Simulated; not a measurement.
# O4Tm2, a composed functional: a self-consistent calculation at fixed positions

Program: an electronic-structure code (development build), plane waves with its own PAW datasets. The cell is a known structure type with other elements put in, at an estimated volume. It was generated, and needn't be a real material.

## Input

Lengths are in Å, energies in eV and positions fractional. Keys for the starting density, mixing and convergence are left out.

```yaml
crystal:
  lattice:
    - [0.0, 3.61653551, 3.61653551]
    - [3.61653551, 0.0, 3.61653551]
    - [3.61653551, 3.61653551, 0.0]
  atoms:
    - { symbol: O, position: [0.625, 0.625, 0.625] }
    - { symbol: O, position: [0.125, 0.625, 0.625] }
    - { symbol: O, position: [0.625, 0.625, 0.125] }
    - { symbol: O, position: [0.625, 0.125, 0.625] }
    - { symbol: Tm, position: [0.0, 0.0, 0.0] }
    - { symbol: Tm, position: [0.25, 0.25, 0.25] }
kpoints:
  mp_grid: { grid: [4, 4, 4], shift: [0.0, 0.0, 0.0] }
magnetization:
  spin_polarized: false
scf:
  occupations: { method: gaussian, width: 0.0154 }
  lower_state_search: "off"
hamiltonian:
  pseudopotentials: { kind: paw }
  xc:
    exchange: { pbe: { weight: 1.0, kappa: 0.902, mu: 0.145 } }
    correlation: { pbe: { weight: 1.0, beta: 0.0702 } }
basis:
  ecutwfc: 420
```

## Result

- Free energy: -27858.3752 eV per cell, -4643.0625 eV per atom (its zero depends on the PAW datasets)
- Energy extrapolated to zero smearing: -27858.3732 eV per cell
- Valence electrons: 70
- k-points at the start of the run: 8
- Spin: not polarised

Electrons near each atom are the smooth valence density's integral over a sphere (radii in Å: O 0.95, Tm 1.40). The spheres may overlap, only waves up to 11 Å⁻¹ are summed, and the values aren't ionic charges.

| Atom | Electrons |
|---|---|
| O 1 | 5.25 |
| O 2 | 5.25 |
| O 3 | 5.25 |
| O 4 | 5.25 |
| Tm 5 | 20.73 |
| Tm 6 | 20.73 |

Long-wave Fourier components of the smooth valence density, as its integral over the cell times exp(-iG·r), in electrons:

| h k l | d, Å | Re | Im |
|---|---|---|---|
| 0 0 1 | 4.176 | 10.9 | -10.9 |
| 0 1 0 | 4.176 | 10.9 | -10.9 |
| 1 0 0 | 4.176 | 10.9 | -10.9 |
| 1 1 1 | 4.176 | 10.9 | 10.9 |
| 0 1 -1 | 2.557 | 28.5 | 0.00 |
| 1 0 -1 | 2.557 | 28.5 | 0.00 |
| 1 1 2 | 2.557 | 28.5 | 0.00 |
| 1 2 1 | 2.557 | 28.5 | 0.00 |
| 1 -1 0 | 2.557 | 28.5 | 0.00 |
| 2 1 1 | 2.557 | 28.5 | 0.00 |
| 0 1 2 | 2.181 | 17.3 | 17.3 |
| 0 2 1 | 2.181 | 17.3 | 17.3 |
| 1 0 2 | 2.181 | 17.3 | 17.3 |
| 1 1 -1 | 2.181 | 17.3 | -17.3 |

This state isn't known to be the ground state.
